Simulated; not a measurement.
# NiReP6, a composed functional: a self-consistent calculation at fixed positions

Program: an electronic-structure code (development build), plane waves with its own PAW datasets. The cell is a known structure type with other elements put in, at an estimated volume. It was generated, and needn't be a real material.

## Input

Lengths are in Å, energies in eV and positions fractional. Keys for the starting density, mixing and convergence are left out.

```yaml
crystal:
  lattice:
    - [2.82421648, 4.89168265, 0.0]
    - [-2.82421648, 4.89168265, 0.0]
    - [-2.82421648, 1.63055686, 5.02972429]
  atoms:
    - { symbol: Ni, position: [0.5, 0.0, 0.5] }
    - { symbol: Re, position: [0.0, 0.0, 0.0] }
    - { symbol: P, position: [0.421, 0.56, 0.249] }
    - { symbol: P, position: [0.019, 0.172, 0.249] }
    - { symbol: P, position: [0.809, 0.77, 0.249] }
    - { symbol: P, position: [0.579, 0.44, 0.751] }
    - { symbol: P, position: [0.981, 0.828, 0.751] }
    - { symbol: P, position: [0.191, 0.23, 0.751] }
kpoints:
  mp_grid: { grid: [4, 5, 4], shift: [0.5, 0.0, 0.5] }
magnetization:
  spin_polarized: false
scf:
  occupations: { method: fermi_dirac }
  lower_state_search: "off"
hamiltonian:
  pseudopotentials: { kind: paw }
  xc: { exchange: r2scan, correlation: pbesol }
basis:
  ecutwfc: 500
```

## Result

- Free energy: -21306.2886 eV per cell, -2663.2861 eV per atom (its zero depends on the PAW datasets)
- Energy extrapolated to zero smearing: -21306.2062 eV per cell
- Valence electrons: 63
- k-points at the start of the run: 40
- Spin: not polarised

Electrons near each atom are the smooth valence density's integral over a sphere (radii in Å: Ni 1.38, Re 1.40, P 1.39). The spheres may overlap, only waves up to 11 Å⁻¹ are summed, and the values aren't ionic charges.

| Atom | Electrons |
|---|---|
| Ni 1 | 17.41 |
| Re 2 | 15.21 |
| P 3 | 4.60 |
| P 4 | 4.60 |
| P 5 | 4.60 |
| P 6 | 4.60 |
| P 7 | 4.60 |
| P 8 | 4.60 |

Long-wave Fourier components of the smooth valence density, as its integral over the cell times exp(-iG·r), in electrons:

| h k l | d, Å | Re | Im |
|---|---|---|---|
| 0 0 1 | 5.030 | -4.06 | 0.00 |
| 1 0 0 | 4.653 | -1.25 | 0.00 |
| 0 1 1 | 4.653 | -1.24 | 0.00 |
| 1 1 0 | 4.653 | -1.24 | 0.00 |
| 1 0 -1 | 4.104 | 24.2 | 0.00 |
| 0 1 0 | 4.104 | 24.2 | 0.00 |
| 1 1 1 | 4.104 | 24.2 | 0.00 |
| 1 1 -1 | 2.987 | 23.0 | 0.00 |
| 0 1 2 | 2.987 | 23.0 | 0.00 |
| 1 0 1 | 2.987 | 23.0 | 0.00 |
| 1 -1 -1 | 2.824 | 17.1 | 0.00 |
| 2 1 0 | 2.824 | 17.1 | 0.00 |
| 1 2 1 | 2.824 | 17.1 | 0.00 |
| 0 1 -1 | 2.568 | -6.60 | 0.00 |

This state isn't known to be the ground state.
